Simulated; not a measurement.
# MoCl6K2, PBE: a self-consistent calculation at fixed positions

Program: an electronic-structure code (development build), plane waves with its own PAW datasets. The cell is strained, with displaced atoms. It was generated, and needn't be a real material.

## Input

Lengths are in Å, energies in eV and positions fractional. Keys for the starting density, mixing and convergence are left out.

```yaml
crystal:
  lattice:
    - [0.08074, 4.840516, 4.92871]
    - [4.860667, 0.03859, 4.97086]
    - [4.930028, 4.952027, -0.030771]
  atoms:
    - { symbol: Mo, position: [0.040182, 0.995421, 0.964077] }
    - { symbol: Cl, position: [0.756685, 0.279852, 0.232598] }
    - { symbol: Cl, position: [0.243312, 0.773398, 0.236836] }
    - { symbol: Cl, position: [0.19175, 0.758449, 0.806326] }
    - { symbol: Cl, position: [0.771599, 0.22429, 0.775044] }
    - { symbol: Cl, position: [0.265675, 0.209215, 0.764296] }
    - { symbol: Cl, position: [0.800238, 0.80156, 0.183922] }
    - { symbol: K, position: [0.272481, 0.296515, 0.243677] }
    - { symbol: K, position: [0.777732, 0.736833, 0.740887] }
kpoints:
  mp_grid: { grid: [3, 3, 3], shift: [0.5, 0.5, 0.5] }
magnetization:
  spin_polarized: false
scf:
  occupations: { method: fermi_dirac }
  lower_state_search: "off"
hamiltonian:
  pseudopotentials: { kind: paw }
  xc: pbe
basis:
  ecutwfc: 420
```

## Result

- Free energy: -14517.8063 eV per cell, -1613.0896 eV per atom (its zero depends on the PAW datasets)
- Energy extrapolated to zero smearing: -14517.6490 eV per cell
- Valence electrons: 74
- k-points at the start of the run: 14
- Spin: not polarised

Electrons near each atom are the smooth valence density's integral over a sphere (radii in Å: Mo 1.40, Cl 1.28, K 1.40). The spheres may overlap, only waves up to 11 Å⁻¹ are summed, and the values aren't ionic charges.

| Atom | Electrons |
|---|---|
| Mo 1 | 13.59 |
| Cl 2 | 6.20 |
| Cl 3 | 6.28 |
| Cl 4 | 6.66 |
| Cl 5 | 6.34 |
| Cl 6 | 6.37 |
| Cl 7 | 6.44 |
| K 8 | 7.80 |
| K 9 | 7.80 |

Long-wave Fourier components of the smooth valence density, as its integral over the cell times exp(-iG·r), in electrons:

| h k l | d, Å | Re | Im |
|---|---|---|---|
| 0 0 1 | 5.738 | 18.0 | 2.41 |
| 1 1 1 | 5.691 | 15.9 | -0.84 |
| 0 1 0 | 5.628 | 13.0 | 0.47 |
| 1 0 0 | 5.565 | 15.8 | -2.61 |
| 1 1 0 | 4.965 | 9.20 | 3.51 |
| 1 0 1 | 4.875 | 8.15 | 2.07 |
| 0 1 1 | 4.853 | 8.24 | 7.14 |
| 0 1 -1 | 3.505 | 12.5 | -2.39 |
| 1 1 2 | 3.494 | 11.5 | 3.52 |
| 1 2 1 | 3.475 | 11.3 | -1.04 |
| 1 0 -1 | 3.466 | 12.5 | -5.72 |
| 2 1 1 | 3.453 | 10.9 | -2.26 |
| 1 -1 0 | 3.388 | 11.2 | -6.23 |
| 1 1 -1 | 3.001 | 5.95 | -0.61 |

This state isn't known to be the ground state.
